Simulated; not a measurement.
# Mg2Cu4O6, PBE: a self-consistent calculation at fixed positions

Program: an electronic-structure code (development build), plane waves with its own PAW datasets. The cell is strained, with displaced atoms. It was generated, and needn't be a real material.

## Input

Lengths are in Å, energies in eV and positions fractional. Keys for the starting density, mixing and convergence are left out.

```yaml
crystal:
  lattice:
    - [3.965538, 0.02643, 0.047284]
    - [0.06178, 9.349201, 0.034382]
    - [0.037709, 0.01173, 3.167735]
  atoms:
    - { symbol: Mg, position: [0.255163, 0.24795, 0.373827] }
    - { symbol: Mg, position: [0.76758, 0.747267, 0.616934] }
    - { symbol: Cu, position: [0.759117, 0.08391, 0.81316] }
    - { symbol: Cu, position: [0.743002, 0.419758, 0.819067] }
    - { symbol: Cu, position: [0.241661, 0.919486, 0.196924] }
    - { symbol: Cu, position: [0.244257, 0.583, 0.195712] }
    - { symbol: O, position: [0.749666, 0.256241, 0.425797] }
    - { symbol: O, position: [0.249454, 0.76473, 0.565248] }
    - { symbol: O, position: [0.248946, 0.100652, 0.834005] }
    - { symbol: O, position: [0.201231, 0.413396, 0.851496] }
    - { symbol: O, position: [0.734792, 0.912715, 0.151835] }
    - { symbol: O, position: [0.770863, 0.594317, 0.127185] }
kpoints:
  mp_grid: { grid: [5, 2, 6], shift: [0.5, 0.5, 0.5] }
magnetization:
  spin_polarized: false
scf:
  occupations: { method: fermi_dirac }
  lower_state_search: "off"
hamiltonian:
  pseudopotentials: { kind: paw }
  xc: pbe
basis:
  ecutwfc: 420
```

## Result

- Free energy: -33751.8578 eV per cell, -2812.6548 eV per atom (its zero depends on the PAW datasets)
- Energy extrapolated to zero smearing: -33751.7705 eV per cell
- Valence electrons: 132
- k-points at the start of the run: 30
- Spin: not polarised

Electrons near each atom are the smooth valence density's integral over a sphere (radii in Å: Mg 1.40, Cu 1.40, O 0.95). The spheres may overlap, only waves up to 11 Å⁻¹ are summed, and the values aren't ionic charges.

| Atom | Electrons |
|---|---|
| Mg 1 | 9.77 |
| Mg 2 | 9.73 |
| Cu 3 | 19.01 |
| Cu 4 | 19.21 |
| Cu 5 | 19.11 |
| Cu 6 | 18.98 |
| O 7 | 5.71 |
| O 8 | 5.74 |
| O 9 | 5.72 |
| O 10 | 5.72 |
| O 11 | 5.70 |
| O 12 | 5.73 |

Long-wave Fourier components of the smooth valence density, as its integral over the cell times exp(-iG·r), in electrons:

| h k l | d, Å | Re | Im |
|---|---|---|---|
| 0 1 0 | 9.348 | 0.06 | -0.26 |
| 0 2 0 | 4.674 | 15.6 | -0.33 |
| 1 0 0 | 3.964 | 4.02 | 0.09 |
| 1 1 0 | 3.667 | 14.0 | 0.02 |
| 1 -1 0 | 3.633 | -15.2 | -1.99 |
| 0 0 1 | 3.167 | 13.7 | -0.78 |
| 0 3 0 | 3.116 | -1.55 | 0.31 |
| 1 2 0 | 3.043 | 1.11 | -0.58 |
| 0 1 1 | 3.006 | 19.1 | -1.42 |
| 1 -2 0 | 3.004 | 0.56 | 1.10 |
| 0 1 -1 | 2.993 | -22.2 | -0.65 |
| 0 2 1 | 2.631 | 31.9 | -0.95 |
| 0 2 -1 | 2.613 | 30.0 | -0.90 |
| 1 0 1 | 2.504 | -41.6 | 3.15 |

This state isn't known to be the ground state.
